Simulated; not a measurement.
# EuO, r2SCAN0: a self-consistent calculation at fixed positions

Program: an electronic-structure code (development build), plane waves with its own PAW datasets. The cell matches entry 9008633 of the Crystallography Open Database, at 1.022 times its volume per atom.

## Input

Lengths are in Å, energies in eV and positions fractional. Keys for the starting density, mixing and convergence are left out.

```yaml
crystal:
  lattice:
    - [0.0, 2.590366, 2.590366]
    - [2.590366, 0.0, 2.590366]
    - [2.590366, 2.590366, 0.0]
  atoms:
    - { symbol: Eu, position: [0.0, 0.0, 0.0], spin: 7.0 }
    - { symbol: O, position: [0.5, 0.5, 0.5], spin: 0.0 }
kpoints:
  mp_grid: { grid: [6, 6, 6], shift: [0, 0, 0] }
magnetization:
  spin_polarized: true
scf:
  occupations: { method: fermi_dirac }
hamiltonian:
  pseudopotentials: { kind: paw }
  xc: r2scan0
basis:
  ecutwfc: 500
```

## Result

- Free energy: -9349.3880 eV per cell, -4674.6940 eV per atom (its zero depends on the PAW datasets)
- Energy extrapolated to zero smearing: -9349.3880 eV per cell
- Valence electrons: 23
- k-points at the start of the run: 16
- Spin: collinear
- Total spin moment of the cell: about 7.0 μB

Electrons near each atom are the smooth valence density's integral over a sphere (radii in Å: Eu 1.40, O 0.95). The spheres may overlap, only waves up to 11 Å⁻¹ are summed, and the values aren't ionic charges. The spin moments are the program's own, from other spheres that don't overlap.

| Atom | Electrons | Spin moment, μB |
|---|---|---|
| Eu 1 | 14.90 | 6.83 |
| O 2 | 5.67 | -0.08 |

Long-wave Fourier components of the smooth valence density, as its integral over the cell times exp(-iG·r), in electrons:

| h k l | d, Å | Re | Im |
|---|---|---|---|
| 1 1 1 | 2.991 | 5.22 | 0.00 |
| 0 0 1 | 2.991 | 5.22 | 0.00 |
| 0 1 0 | 2.991 | 5.22 | 0.00 |
| 1 0 0 | 2.991 | 5.22 | 0.00 |
| 0 1 1 | 2.590 | 12.7 | 0.00 |
| 1 0 1 | 2.590 | 12.7 | 0.00 |
| 1 1 0 | 2.590 | 12.7 | 0.00 |
| 1 2 1 | 1.832 | 7.79 | 0.00 |
| 2 1 1 | 1.832 | 7.79 | 0.00 |
| 0 1 -1 | 1.832 | 7.79 | 0.00 |
| 1 0 -1 | 1.832 | 7.79 | 0.00 |
| 1 1 2 | 1.832 | 7.79 | 0.00 |
| 1 -1 0 | 1.832 | 7.79 | 0.00 |
| 0 1 2 | 1.562 | 1.81 | 0.00 |

This state isn't known to be the ground state.
